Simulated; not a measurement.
# C2H5, B3LYP: a self-consistent calculation at fixed positions

Program: an electronic-structure code (development build), plane waves with its own PAW datasets. The system is an isolated atom, molecule or cluster in a periodic box.

## Input

Lengths are in Å, energies in eV and positions fractional. Keys for the starting density, mixing and convergence are left out.

```yaml
crystal:
  lattice:
    - [12.313339, 0.0, 0.0]
    - [0.0, 12.194925, 0.0]
    - [0.0, 0.0, 12.167623]
  atoms:
    - { symbol: C, position: [0.539760098, 0.460306791, 0.56233199], spin: 1.0 }
    - { symbol: C, position: [0.495219107, 0.519344053, 0.46250071] }
    - { symbol: H, position: [0.583627337, 0.512998251, 0.609571481] }
    - { symbol: H, position: [0.5946851, 0.392862802, 0.52592424] }
    - { symbol: H, position: [0.495129002, 0.607137198, 0.472687645] }
    - { symbol: H, position: [0.543321823, 0.504076664, 0.390428519] }
    - { symbol: H, position: [0.4053149, 0.497255839, 0.442484239] }
kpoints:
  mp_grid: { grid: [1, 1, 1], shift: [0, 0, 0] }
magnetization:
  spin_polarized: true
scf:
  occupations: { method: gaussian, width: 0.1947 }
hamiltonian:
  pseudopotentials: { kind: paw }
  xc: b3lyp
basis:
  ecutwfc: 420
```

## Result

- Free energy: -583.4754 eV per cell, -83.3536 eV per atom (its zero depends on the PAW datasets)
- Valence electrons: 13
- k-points at the start of the run: 1
- Spin: collinear
- Total spin moment of the cell: about 1.0 μB

Electrons near each atom are the smooth valence density's integral over a sphere (radii in Å: C 1.06, H 0.66). The spheres may overlap, only waves up to 11 Å⁻¹ are summed, and the values aren't ionic charges. The spin moments are the program's own, from other spheres that don't overlap.

| Atom | Electrons | Spin moment, μB |
|---|---|---|
| C 1 | 4.25 | 0.15 |
| C 2 | 4.60 | 0.00 |
| H 3 | 0.98 | 0.00 |
| H 4 | 0.81 | 0.00 |
| H 5 | 0.90 | 0.00 |
| H 6 | 0.90 | 0.01 |
| H 7 | 0.79 | 0.02 |

Long-wave Fourier components of the smooth valence density, as its integral over the cell times exp(-iG·r), in electrons:

| h k l | d, Å | Re | Im |
|---|---|---|---|
| 1 0 0 | 12.313 | -12.0 | 1.52 |
| 0 1 0 | 12.195 | -12.0 | -0.44 |
| 0 0 1 | 12.168 | -11.7 | 0.27 |
| 1 1 0 | 8.665 | 11.7 | -1.04 |
| 1 -1 0 | 8.665 | 10.6 | -1.65 |
| 1 0 1 | 8.655 | 9.98 | -1.46 |
| 1 0 -1 | 8.655 | 11.6 | -1.11 |
| 0 1 1 | 8.613 | 11.4 | 0.16 |
| 0 1 -1 | 8.613 | 10.1 | 0.58 |
| 1 1 1 | 7.058 | -10.3 | 1.13 |
| 1 1 -1 | 7.058 | -10.6 | 0.62 |
| 1 -1 1 | 7.058 | -8.10 | 1.37 |
| 1 -1 -1 | 7.058 | -10.8 | 1.36 |
| 2 0 0 | 6.157 | 9.43 | -2.60 |

This state isn't known to be the ground state.
